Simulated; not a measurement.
# LaBAl2Ru2, PBE0: a self-consistent calculation at fixed positions

Program: an electronic-structure code (development build), plane waves with its own PAW datasets. The cell is strained, with displaced atoms. It was generated, and needn't be a real material.

## Input

Lengths are in Å, energies in eV and positions fractional. Keys for the starting density, mixing and convergence are left out.

```yaml
crystal:
  lattice:
    - [4.397523, 0.08178, -0.094333]
    - [0.08178, 4.194785, 0.015883]
    - [-0.126837, 0.021356, 5.878933]
  atoms:
    - { symbol: La, position: [0.992972, 0.999927, 0.493014] }
    - { symbol: B, position: [0.991261, 0.00839, 0.993687] }
    - { symbol: Al, position: [0.488043, 0.497331, 0.250114] }
    - { symbol: Al, position: [0.500189, 0.499963, 0.742403] }
    - { symbol: Ru, position: [0.99018, 0.49732, 0.002495] }
    - { symbol: Ru, position: [0.496961, 0.999072, 0.99642] }
kpoints:
  mp_grid: { grid: [3, 3, 2], shift: [0, 0, 0] }
magnetization:
  spin_polarized: false
scf:
  occupations: { method: cold, width: 0.1312 }
hamiltonian:
  pseudopotentials: { kind: paw }
  xc: pbe0
basis:
  ecutwfc: 420
```

## Result

The hybrid ran on the mesh above. Its free energy and density were then corrected to a 4×4×3 mesh, by adding the change that a PBE run showed between the two meshes.

- Free energy: -19249.3655 eV per cell, -3208.2276 eV per atom (its zero depends on the PAW datasets)
- Valence electrons: 52
- k-points at the start of the run: 10
- Spin: not polarised

Electrons near each atom are the smooth valence density's integral over a sphere (radii in Å: La 1.40, B 1.15, Al 1.40, Ru 1.40). The spheres may overlap, only waves up to 11 Å⁻¹ are summed, and the values aren't ionic charges.

| Atom | Electrons |
|---|---|
| La 1 | 8.10 |
| B 2 | 2.96 |
| Al 3 | 2.24 |
| Al 4 | 2.21 |
| Ru 5 | 15.37 |
| Ru 6 | 15.31 |

Long-wave Fourier components of the smooth valence density, as its integral over the cell times exp(-iG·r), in electrons:

| h k l | d, Å | Re | Im |
|---|---|---|---|
| 0 0 1 | 5.875 | 22.2 | -0.17 |
| 1 0 0 | 4.392 | 5.67 | 0.83 |
| 0 1 0 | 4.192 | 5.57 | -0.27 |
| 1 0 -1 | 3.593 | -3.37 | 0.94 |
| 1 0 1 | 3.447 | -3.26 | -0.23 |
| 0 1 1 | 3.427 | -3.23 | 0.06 |
| 0 1 -1 | 3.399 | -3.16 | -0.49 |
| 1 1 0 | 3.092 | -13.2 | -0.80 |
| 1 -1 0 | 2.976 | -13.1 | -0.20 |
| 0 0 2 | 2.937 | 22.8 | 0.51 |
| 1 1 -1 | 2.764 | -20.1 | -0.91 |
| 1 1 1 | 2.710 | -19.5 | -1.21 |
| 1 -1 -1 | 2.694 | -19.5 | -0.35 |
| 1 -1 1 | 2.618 | -18.7 | -0.64 |

This state isn't known to be the ground state.
